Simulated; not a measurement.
# Br3NLi6, Hartree-Fock: a self-consistent calculation at fixed positions

Program: an electronic-structure code (development build), plane waves with its own PAW datasets. The cell matches entry 4004099 of the Crystallography Open Database, at 1.050 times its volume per atom.

## Input

Lengths are in Å, energies in eV and positions fractional. Keys for the starting density, mixing and convergence are left out.

```yaml
crystal:
  lattice:
    - [0.0, 4.53522, 4.53522]
    - [4.53522, 0.0, 4.53522]
    - [4.53522, 4.53522, 0.0]
  atoms:
    - { symbol: Br, position: [0.0, 0.0, 0.0] }
    - { symbol: Br, position: [0.75, 0.75, 0.75] }
    - { symbol: Br, position: [0.25, 0.25, 0.25] }
    - { symbol: "N", position: [0.5, 0.5, 0.5] }
    - { symbol: Li, position: [0.3176, 0.6824, 0.3176] }
    - { symbol: Li, position: [0.3176, 0.6824, 0.6824] }
    - { symbol: Li, position: [0.6824, 0.3176, 0.6824] }
    - { symbol: Li, position: [0.6824, 0.3176, 0.3176] }
    - { symbol: Li, position: [0.3176, 0.3176, 0.6824] }
    - { symbol: Li, position: [0.6824, 0.6824, 0.3176] }
kpoints:
  mp_grid: { grid: [2, 2, 2], shift: [0, 0, 0] }
magnetization:
  spin_polarized: false
scf:
  occupations: { method: fermi_dirac }
hamiltonian:
  pseudopotentials: { kind: paw }
  xc: hf
basis:
  ecutwfc: 420
```

## Result

The hybrid ran on the mesh above. Its free energy and density were then corrected to a 4×4×4 mesh, by adding the change that a PBE run showed between the two meshes.

- Free energy: -9837.3083 eV per cell, -983.7308 eV per atom (its zero depends on the PAW datasets)
- Valence electrons: 44
- k-points at the start of the run: 3
- Spin: not polarised

Electrons near each atom are the smooth valence density's integral over a sphere (radii in Å: Br 1.40, N 1.02, Li 1.40). The spheres may overlap, only waves up to 11 Å⁻¹ are summed, and the values aren't ionic charges.

| Atom | Electrons |
|---|---|
| Br 1 | 6.16 |
| Br 2 | 6.12 |
| Br 3 | 6.12 |
| N 4 | 5.35 |
| Li 5 | 3.62 |
| Li 6 | 3.62 |
| Li 7 | 3.62 |
| Li 8 | 3.62 |
| Li 9 | 3.62 |
| Li 10 | 3.62 |

Long-wave Fourier components of the smooth valence density, as its integral over the cell times exp(-iG·r), in electrons:

| h k l | d, Å | Re | Im |
|---|---|---|---|
| 0 0 1 | 5.237 | -5.43 | 0.00 |
| 0 1 0 | 5.237 | -5.43 | 0.00 |
| 1 0 0 | 5.237 | -5.43 | 0.00 |
| 1 1 1 | 5.237 | -5.43 | 0.00 |
| 0 1 1 | 4.535 | 5.92 | 0.00 |
| 1 0 1 | 4.535 | 5.92 | 0.00 |
| 1 1 0 | 4.535 | 5.92 | 0.00 |
| 0 1 -1 | 3.207 | 12.8 | 0.00 |
| 1 0 -1 | 3.207 | 12.8 | 0.00 |
| 1 1 2 | 3.207 | 12.8 | 0.00 |
| 1 2 1 | 3.207 | 12.8 | 0.00 |
| 1 -1 0 | 3.207 | 12.8 | 0.00 |
| 2 1 1 | 3.207 | 12.8 | 0.00 |
| 0 1 2 | 2.735 | -0.77 | 0.00 |

This state isn't known to be the ground state.
